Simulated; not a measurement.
# AgMgSb, a composed functional: a self-consistent calculation at fixed positions

Program: an electronic-structure code (development build), plane waves with its own PAW datasets. The cell is strained, with displaced atoms. It was generated, and needn't be a real material.

## Input

Lengths are in Å, energies in eV and positions fractional. Keys for the starting density, mixing and convergence are left out.

```yaml
crystal:
  lattice:
    - [-0.094195, 3.331933, 3.157342]
    - [3.256004, -0.059728, 3.122876]
    - [3.229201, 3.270664, -0.032926]
  atoms:
    - { symbol: Ag, position: [0.252902, 0.222737, 0.2169] }
    - { symbol: Mg, position: [0.541482, 0.446394, 0.538832] }
    - { symbol: Sb, position: [0.975569, 0.994005, 0.056803] }
kpoints:
  mp_grid: { grid: [5, 5, 5], shift: [0.0, 0.0, 0.5] }
magnetization:
  spin_polarized: false
scf:
  occupations: { method: fermi_dirac, width: 0.0459 }
  lower_state_search: "off"
hamiltonian:
  pseudopotentials: { kind: paw }
  xc: { exchange: r2scan, correlation: pbe }
basis:
  ecutwfc: 500
```

## Result

- Free energy: -16028.9203 eV per cell, -5342.9734 eV per atom (its zero depends on the PAW datasets)
- Energy extrapolated to zero smearing: -16028.9197 eV per cell
- Valence electrons: 44
- k-points at the start of the run: 63
- Spin: not polarised

Electrons near each atom are the smooth valence density's integral over a sphere (radii in Å: Ag 1.40, Mg 1.40, Sb 1.40). The spheres may overlap, only waves up to 11 Å⁻¹ are summed, and the values aren't ionic charges.

| Atom | Electrons |
|---|---|
| Ag 1 | 18.30 |
| Mg 2 | 8.82 |
| Sb 3 | 13.25 |

Long-wave Fourier components of the smooth valence density, as the integral over the cell of the density times exp(-iG·r), in electrons:

| h k l | d, Å | Re | Im |
|---|---|---|---|
| 1 0 0 | 3.832 | 2.79 | -11.0 |
| 0 1 0 | 3.776 | 5.74 | -16.5 |
| 0 0 1 | 3.741 | 5.37 | -15.9 |
| 1 1 1 | 3.689 | -2.37 | 13.0 |
| 1 0 1 | 3.329 | 2.57 | -8.10 |
| 0 1 1 | 3.288 | 3.87 | -7.30 |
| 1 1 0 | 3.156 | 3.29 | 0.31 |
| 1 -1 0 | 2.383 | 22.4 | -4.72 |
| 1 0 -1 | 2.301 | 21.8 | 0.96 |
| 1 1 2 | 2.298 | 19.9 | -0.51 |
| 0 1 -1 | 2.291 | 21.3 | 5.64 |
| 2 1 1 | 2.290 | 21.7 | 0.67 |
| 1 2 1 | 2.253 | 21.0 | 5.14 |
| 2 0 1 | 2.019 | 0.21 | 12.0 |

This state isn't known to be the ground state.
